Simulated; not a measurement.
# F8Ni4, r2SCAN: a self-consistent calculation at fixed positions

Program: an electronic-structure code (development build), plane waves with its own PAW datasets. The cell matches entry 2100984 of the Crystallography Open Database, at 1.029 times its volume per atom.

## Input

Lengths are in Å, energies in eV and positions fractional. Keys for the starting density, mixing and convergence are left out.

```yaml
crystal:
  lattice:
    - [4.69419625, 4.69419625, 0.0]
    - [4.69419625, -4.69419625, 0.0]
    - [0.0, 0.0, 3.11310914]
  atoms:
    - { symbol: F, position: [0.30369, 0.0, 0.0] }
    - { symbol: F, position: [0.80369, 0.5, 0.0] }
    - { symbol: F, position: [0.0, 0.19631, 0.5] }
    - { symbol: F, position: [0.5, 0.69631, 0.5] }
    - { symbol: F, position: [0.19631, 0.5, 0.0] }
    - { symbol: F, position: [0.69631, 0.0, 0.0] }
    - { symbol: F, position: [0.0, 0.80369, 0.5] }
    - { symbol: F, position: [0.5, 0.30369, 0.5] }
    - { symbol: Ni, position: [0.0, 0.0, 0.0] }
    - { symbol: Ni, position: [0.5, 0.5, 0.0] }
    - { symbol: Ni, position: [0.0, 0.5, 0.5] }
    - { symbol: Ni, position: [0.5, 0.0, 0.5] }
kpoints:
  mp_grid: { grid: [3, 3, 6], shift: [0.0, 0.0, 0.5] }
magnetization:
  spin_polarized: true
scf:
  occupations: { method: fermi_dirac, width: 0.0321 }
hamiltonian:
  pseudopotentials: { kind: paw }
  xc: r2scan
basis:
  ecutwfc: 500
```

## Result

- Free energy: -29863.0056 eV per cell, -2488.5838 eV per atom (its zero depends on the PAW datasets)
- Energy extrapolated to zero smearing: -29863.0056 eV per cell
- Valence electrons: 128
- k-points at the start of the run: 27 (the crystal's symmetry wasn't imposed)
- Spin: collinear
- Total spin moment of the cell: about 0.0 μB

Electrons near each atom are the smooth valence density's integral over a sphere (radii in Å: F 0.96, Ni 1.38). The spheres may overlap, only waves up to 11 Å⁻¹ are summed, and the values aren't ionic charges. The spin moments are the program's own, from other spheres that don't overlap.

| Atom | Electrons | Spin moment, μB |
|---|---|---|
| F 1 | 6.76 | 0.04 |
| F 2 | 6.76 | 0.04 |
| F 3 | 6.76 | -0.03 |
| F 4 | 6.76 | -0.03 |
| F 5 | 6.76 | 0.04 |
| F 6 | 6.76 | 0.04 |
| F 7 | 6.76 | -0.03 |
| F 8 | 6.76 | -0.03 |
| Ni 9 | 17.49 | -1.72 |
| Ni 10 | 17.49 | -1.72 |
| Ni 11 | 17.49 | 1.72 |
| Ni 12 | 17.49 | 1.72 |

Long-wave Fourier components of the smooth valence density, as its integral over the cell times exp(-iG·r), in electrons:

| h k l | d, Å | Re | Im |
|---|---|---|---|
| 0 2 0 | 3.319 | 60.8 | 0.00 |
| 2 0 0 | 3.319 | 60.8 | 0.00 |
| 1 -1 1 | 2.594 | 36.6 | 0.00 |
| 1 -1 -1 | 2.594 | 36.6 | 0.00 |
| 1 1 1 | 2.594 | 36.6 | 0.00 |
| 1 1 -1 | 2.594 | 36.6 | 0.00 |
| 2 -2 0 | 2.347 | 18.1 | 0.00 |
| 2 2 0 | 2.347 | 18.1 | 0.00 |
| 0 2 1 | 2.271 | 32.3 | 0.00 |
| 0 2 -1 | 2.271 | 32.3 | 0.00 |
| 2 0 1 | 2.271 | -32.3 | 0.00 |
| 2 0 -1 | 2.271 | -32.3 | 0.00 |
| 1 3 0 | 2.099 | -19.9 | 0.00 |
| 1 -3 0 | 2.099 | -19.9 | 0.00 |

This state isn't known to be the ground state.
